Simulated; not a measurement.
# Rb2Te, PBE: a self-consistent calculation at fixed positions

Program: an electronic-structure code (development build), plane waves with its own PAW datasets. The cell is a known structure type with other elements put in, at an estimated volume. It was generated, and needn't be a real material.

## Input

Lengths are in Å, energies in eV and positions fractional. Keys for the starting density, mixing and convergence are left out.

```yaml
crystal:
  lattice:
    - [0.0, 4.063216, 4.063216]
    - [4.063216, 0.0, 4.063216]
    - [4.063216, 4.063216, 0.0]
  atoms:
    - { symbol: Rb, position: [0.25, 0.25, 0.25] }
    - { symbol: Rb, position: [0.75, 0.75, 0.75] }
    - { symbol: Te, position: [0.0, 0.0, 0.0] }
kpoints:
  mp_grid: { grid: [4, 4, 4], shift: [0.0, 0.0, 0.0] }
magnetization:
  spin_polarized: false
scf:
  occupations: { method: fermi_dirac }
  lower_state_search: "off"
hamiltonian:
  pseudopotentials: { kind: paw }
  xc: pbe
basis:
  ecutwfc: 420
```

## Result

- Free energy: -13517.4982 eV per cell, -4505.8327 eV per atom (its zero depends on the PAW datasets)
- Energy extrapolated to zero smearing: -13517.4982 eV per cell
- Valence electrons: 34
- k-points at the start of the run: 8
- Spin: not polarised

Electrons near each atom are the smooth valence density's integral over a sphere (radii in Å: Rb 1.40, Te 1.40). The spheres may overlap, only waves up to 11 Å⁻¹ are summed, and the values aren't ionic charges.

| Atom | Electrons |
|---|---|
| Rb 1 | 7.48 |
| Rb 2 | 7.48 |
| Te 3 | 14.21 |

Long-wave Fourier components of the smooth valence density, as its integral over the cell times exp(-iG·r), in electrons:

| h k l | d, Å | Re | Im |
|---|---|---|---|
| 0 0 1 | 4.692 | 12.9 | 0.00 |
| 0 1 0 | 4.692 | 12.9 | 0.00 |
| 1 0 0 | 4.692 | 12.9 | 0.00 |
| 1 1 1 | 4.692 | 12.9 | 0.00 |
| 0 1 1 | 4.063 | 0.53 | 0.00 |
| 1 0 1 | 4.063 | 0.53 | 0.00 |
| 1 1 0 | 4.063 | 0.53 | 0.00 |
| 0 1 -1 | 2.873 | 16.9 | 0.00 |
| 1 0 -1 | 2.873 | 16.9 | 0.00 |
| 1 1 2 | 2.873 | 16.9 | 0.00 |
| 1 2 1 | 2.873 | 16.9 | 0.00 |
| 1 -1 0 | 2.873 | 16.9 | 0.00 |
| 2 1 1 | 2.873 | 16.9 | 0.00 |
| 0 1 2 | 2.450 | 7.56 | 0.00 |

This state isn't known to be the ground state.
